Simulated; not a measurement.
# Ag2Li4Al2, a composed functional: a self-consistent calculation at fixed positions

Program: an electronic-structure code (development build), plane waves with its own PAW datasets. The cell is a known structure type with other elements put in, at an estimated volume. It was generated, and needn't be a real material.

## Input

Lengths are in Å, energies in eV and positions fractional. Keys for the starting density, mixing and convergence are left out.

```yaml
crystal:
  lattice:
    - [0.0, 5.239593, 0.0]
    - [5.239593, 0.0, 0.0]
    - [2.619796, 2.619796, -4.728477]
  atoms:
    - { symbol: Ag, position: [0.0, 0.0, 0.0] }
    - { symbol: Ag, position: [0.75, 0.25, 0.5] }
    - { symbol: Li, position: [0.375, 0.395, 0.75] }
    - { symbol: Li, position: [0.605, 0.125, 0.25] }
    - { symbol: Li, position: [0.875, 0.855, 0.75] }
    - { symbol: Li, position: [0.145, 0.625, 0.25] }
    - { symbol: Al, position: [0.5, 0.5, 0.0] }
    - { symbol: Al, position: [0.25, 0.75, 0.5] }
kpoints:
  mp_grid: { grid: [4, 4, 4], shift: [0.0, 0.0, 0.0] }
magnetization:
  spin_polarized: false
scf:
  occupations: { method: fermi_dirac }
  lower_state_search: "off"
hamiltonian:
  pseudopotentials: { kind: paw }
  xc: { exchange: rpw86, correlation: pbe }
basis:
  ecutwfc: 420
```

## Result

- Free energy: -17186.0770 eV per cell, -2148.2596 eV per atom (its zero depends on the PAW datasets)
- Energy extrapolated to zero smearing: -17186.0209 eV per cell
- Valence electrons: 56
- k-points at the start of the run: 13
- Spin: not polarised

Electrons near each atom are the smooth valence density's integral over a sphere (radii in Å: Ag 1.40, Li 1.40, Al 1.40). The spheres may overlap, only waves up to 11 Å⁻¹ are summed, and the values aren't ionic charges.

| Atom | Electrons |
|---|---|
| Ag 1 | 18.11 |
| Ag 2 | 18.11 |
| Li 3 | 3.50 |
| Li 4 | 3.50 |
| Li 5 | 3.50 |
| Li 6 | 3.50 |
| Al 7 | 2.07 |
| Al 8 | 2.07 |

Long-wave Fourier components of the smooth valence density, as the integral over the cell of the density times exp(-iG·r), in electrons:

| h k l | d, Å | Re | Im |
|---|---|---|---|
| 0 1 0 | 4.583 | 13.9 | -13.9 |
| 0 1 1 | 4.583 | 13.9 | 13.9 |
| 1 0 0 | 4.583 | 13.9 | 13.9 |
| 1 0 1 | 4.583 | 13.9 | -13.9 |
| 1 1 0 | 2.916 | 25.5 | 7.13 |
| 1 1 2 | 2.916 | 25.5 | -7.13 |
| 1 -1 1 | 2.916 | 25.5 | 7.13 |
| 1 -1 -1 | 2.916 | 25.5 | -7.13 |
| 0 1 2 | 2.701 | 11.7 | -11.7 |
| 0 1 -1 | 2.701 | 11.7 | 11.7 |
| 1 0 2 | 2.701 | 11.7 | 11.7 |
| 1 0 -1 | 2.701 | 11.7 | -11.7 |
| 0 2 1 | 2.620 | 16.3 | 0.00 |
| 2 0 1 | 2.620 | 16.3 | 0.00 |

This state isn't known to be the ground state.
